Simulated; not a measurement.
# Nd2SO6, PBE +U: a self-consistent calculation at fixed positions

Program: an electronic-structure code (development build), plane waves with its own PAW datasets. The cell matches entry 1529235 of the Crystallography Open Database, at 1.001 times its volume per atom.

## Input

Lengths are in Å, energies in eV and positions fractional. Keys for the starting density, mixing and convergence are left out.

```yaml
crystal:
  lattice:
    - [-2.06084242, 2.11256456, 6.67735913]
    - [2.06084242, -2.11256456, 6.67735913]
    - [2.06084242, 2.11256456, -6.67735913]
  atoms:
    - { symbol: Nd, position: [0.66854, 0.16854, 0.5] }
    - { symbol: Nd, position: [0.33146, 0.83146, 0.5] }
    - { symbol: S, position: [0.0, 0.5, 0.5] }
    - { symbol: O, position: [0.269, 0.3791, 0.5349] }
    - { symbol: O, position: [0.8442, 0.7341, 0.4651] }
    - { symbol: O, position: [0.731, 0.2659, 0.1101] }
    - { symbol: O, position: [0.1558, 0.6209, 0.8899] }
    - { symbol: O, position: [0.2421, 0.2421, 0.0] }
    - { symbol: O, position: [0.7579, 0.7579, 0.0] }
kpoints:
  mp_grid: { grid: [5, 5, 6], shift: [0.0, 0.5, 0.5] }
magnetization:
  spin_polarized: true
scf:
  occupations: { method: fermi_dirac }
hamiltonian:
  pseudopotentials: { kind: paw }
  xc: pbe
  hubbard:
    projectors: all-electron-ortho-atomic
    sites: [{ species: Nd, l: f, u_eff: 3.02 }]
basis:
  ecutwfc: 420
```

## Result

- Free energy: -18973.4945 eV per cell, -2108.1661 eV per atom (its zero depends on the PAW datasets)
- Energy extrapolated to zero smearing: -18973.4945 eV per cell
- Valence electrons: 70
- k-points at the start of the run: 75
- Spin: collinear
- Total spin moment of the cell: about 6.0 μB

Electrons near each atom are the smooth valence density's integral over a sphere (radii in Å: Nd 1.40, S 1.32, O 0.95). The spheres may overlap, only waves up to 11 Å⁻¹ are summed, and the values aren't ionic charges. The spin moments are the program's own, from other spheres that don't overlap.

| Atom | Electrons | Spin moment, μB |
|---|---|---|
| Nd 1 | 11.56 | 2.88 |
| Nd 2 | 11.56 | 2.88 |
| S 3 | 12.35 | 0.00 |
| O 4 | 6.16 | 0.00 |
| O 5 | 6.16 | 0.00 |
| O 6 | 6.16 | 0.00 |
| O 7 | 6.16 | 0.00 |
| O 8 | 5.71 | -0.03 |
| O 9 | 5.71 | -0.03 |

Long-wave Fourier components of the smooth valence density, as its integral over the cell times exp(-iG·r), in electrons:

| h k l | d, Å | Re | Im |
|---|---|---|---|
| 1 1 -1 | 6.677 | -1.49 | 0.00 |
| 0 1 -1 | 4.028 | -0.12 | 0.00 |
| 1 0 0 | 4.028 | -0.12 | 0.00 |
| 0 1 0 | 3.938 | -2.82 | 0.00 |
| 1 0 -1 | 3.938 | -2.82 | 0.00 |
| 2 2 -2 | 3.339 | 8.34 | 0.00 |
| 1 2 -2 | 3.064 | 16.5 | 0.00 |
| 2 1 -1 | 3.064 | 16.5 | 0.00 |
| 1 2 -1 | 3.024 | -20.8 | 0.00 |
| 2 1 -2 | 3.024 | -20.8 | 0.00 |
| 0 0 1 | 2.950 | -7.72 | 0.00 |
| 1 -1 0 | 2.950 | -7.72 | 0.00 |
| 0 2 -1 | 2.699 | -5.68 | -9.74 |
| 1 1 0 | 2.699 | -5.68 | 9.74 |

This state isn't known to be the ground state. An open f shell has many self-consistent states, and a run often ends in a higher one.
